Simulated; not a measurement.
# Ni2Ta, PBEsol +U with spin-orbit coupling: a self-consistent calculation at fixed positions

Program: an electronic-structure code (development build), plane waves with its own PAW datasets. The cell is a known structure type with other elements put in, then strained and with its atoms displaced. It was generated, and needn't be a real material.

## Input

Lengths are in Å, energies in eV and positions fractional. Keys for the starting density, mixing and convergence are left out.

```yaml
crystal:
  lattice:
    - [0.027154, 0.105139, 3.430124]
    - [2.668123, -0.015599, 0.020749]
    - [1.29787, 4.049819, -1.588217]
  atoms:
    - { symbol: Ni, position: [0.365997, 0.715324, 0.65361], spin: 2, spin_axis: [0.2859, 0.89211, -0.34986] }
    - { symbol: Ni, position: [0.643141, 0.36122, 0.301288], spin: 2, spin_axis: [0.2859, 0.89211, -0.34986] }
    - { symbol: Ta, position: [0.037104, 0.008519, 0.021678] }
kpoints:
  mp_grid: { grid: [6, 7, 5], shift: [0.5, 0.0, 0.5] }
magnetization:
  noncollinear: true
  spin_orbit: true
scf:
  occupations: { method: methfessel_paxton, width: 0.1072 }
hamiltonian:
  pseudopotentials: { kind: paw_fr }
  xc: pbesol
  hubbard:
    projectors: all-electron-ortho-atomic
    sites: [{ species: Ni, l: d, u: 4.92, j: 0.87 }]
basis:
  ecutwfc: 420
```

## Result

- Free energy: -21435.5983 eV per cell, -7145.1994 eV per atom (its zero depends on the PAW datasets)
- Energy extrapolated to zero smearing: -21435.5985 eV per cell
- Valence electrons: 49
- k-points at the start of the run: 210
- Spin: spinor wavefunctions, with every site's spin moment under 0.01 μB

Electrons near each atom are the smooth valence density's integral over a sphere (radii in Å: Ni 1.38, Ta 1.40). The spheres may overlap, only waves up to 11 Å⁻¹ are summed, and the values aren't ionic charges.

| Atom | Electrons |
|---|---|
| Ni 1 | 18.02 |
| Ni 2 | 18.28 |
| Ta 3 | 11.59 |

Eigenvalues of the Hubbard occupation matrices (spin and orbital together):

- Ni 1 3d: 0.87 0.87 0.89 0.89 0.90 0.90 0.91 0.91 0.92 0.92
- Ni 2 3d: 0.87 0.87 0.88 0.88 0.90 0.90 0.90 0.90 0.91 0.91

Long-wave Fourier components of the smooth valence density, as the integral over the cell of the density times exp(-iG·r), in electrons:

| h k l | d, Å | Re | Im |
|---|---|---|---|
| 0 0 1 | 4.104 | -4.91 | -3.15 |
| 1 0 0 | 3.230 | -11.3 | -1.14 |
| 1 0 -1 | 3.097 | -4.07 | 1.21 |
| 0 1 0 | 2.546 | -5.56 | 2.37 |
| 0 1 1 | 2.528 | -9.94 | 0.50 |
| 1 0 1 | 2.202 | 25.7 | 0.99 |
| 1 1 0 | 2.122 | 24.2 | -6.75 |
| 1 -1 -1 | 2.088 | 25.3 | 1.36 |
| 1 0 -2 | 2.079 | 24.3 | -6.49 |
| 0 0 2 | 2.052 | -8.83 | -4.65 |
| 0 1 -1 | 1.922 | 21.9 | -7.32 |
| 1 1 1 | 1.906 | -1.56 | -0.70 |
| 0 1 2 | 1.899 | 22.5 | -0.10 |
| 1 -1 0 | 1.897 | -4.83 | -2.23 |

This state isn't known to be the ground state.
